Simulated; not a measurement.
# Na3F3O3Mo, PBE: a self-consistent calculation at fixed positions

Program: an electronic-structure code (development build), plane waves with its own PAW datasets. The cell is strained, with displaced atoms. It was generated, and needn't be a real material.

## Input

Lengths are in Å, energies in eV and positions fractional. Keys for the starting density, mixing and convergence are left out.

```yaml
crystal:
  lattice:
    - [0.008572, -3.116263, 4.49567]
    - [2.574623, -1.678172, -4.498639]
    - [5.644879, 0.050491, 0.04592]
  atoms:
    - { symbol: Na, position: [0.213927, 0.473321, 0.32928] }
    - { symbol: F, position: [0.803917, 0.946161, 0.733575] }
    - { symbol: F, position: [0.351474, 0.198812, 0.682655] }
    - { symbol: F, position: [0.134528, 0.489346, 0.677879] }
    - { symbol: O, position: [0.284879, 0.175297, 0.148932] }
    - { symbol: O, position: [0.668107, 0.919509, 0.171156] }
    - { symbol: O, position: [0.90379, 0.611161, 0.11811] }
    - { symbol: Mo, position: [0.008869, 0.004361, 0.002288] }
    - { symbol: Na, position: [0.763298, 0.507005, 0.787641] }
    - { symbol: Na, position: [0.556616, 0.064753, 0.435786] }
kpoints:
  mp_grid: { grid: [4, 5, 4], shift: [0.5, 0.0, 0.5] }
magnetization:
  spin_polarized: false
scf:
  occupations: { method: methfessel_paxton, width: 0.0641 }
  lower_state_search: "off"
hamiltonian:
  pseudopotentials: { kind: paw }
  xc: pbe
basis:
  ecutwfc: 420
```

## Result

- Free energy: -13549.9987 eV per cell, -1354.9999 eV per atom (its zero depends on the PAW datasets)
- Energy extrapolated to zero smearing: -13549.9987 eV per cell
- Valence electrons: 80
- k-points at the start of the run: 40
- Spin: not polarised

Electrons near each atom are the smooth valence density's integral over a sphere (radii in Å: Na 1.40, F 0.96, O 0.95, Mo 1.40). The spheres may overlap, only waves up to 11 Å⁻¹ are summed, and the values aren't ionic charges.

| Atom | Electrons |
|---|---|
| Na 1 | 8.60 |
| F 2 | 6.81 |
| F 3 | 6.76 |
| F 4 | 6.76 |
| O 5 | 5.74 |
| O 6 | 5.72 |
| O 7 | 5.88 |
| Mo 8 | 14.44 |
| Na 9 | 8.51 |
| Na 10 | 8.54 |

Long-wave Fourier components of the smooth valence density, as its integral over the cell times exp(-iG·r), in electrons:

| h k l | d, Å | Re | Im |
|---|---|---|---|
| 0 0 1 | 4.761 | 5.18 | 2.68 |
| 1 -1 0 | 4.511 | 8.19 | 0.93 |
| 1 0 0 | 4.500 | 8.38 | 0.84 |
| 0 1 1 | 4.443 | 9.33 | 1.60 |
| 0 1 0 | 3.973 | 6.07 | -7.04 |
| 1 0 1 | 3.929 | 8.10 | 11.4 |
| 1 -1 -1 | 3.917 | 9.89 | -13.1 |
| 1 -1 1 | 2.870 | 21.0 | -4.00 |
| 1 0 -1 | 2.860 | 19.8 | 2.47 |
| 0 1 2 | 2.815 | 14.5 | -3.73 |
| 2 -1 0 | 2.735 | 12.7 | -0.45 |
| 1 -2 -1 | 2.723 | 16.4 | 3.06 |
| 1 1 1 | 2.723 | 12.9 | -6.54 |
| 0 1 -1 | 2.467 | 2.47 | 8.98 |

This state isn't known to be the ground state.
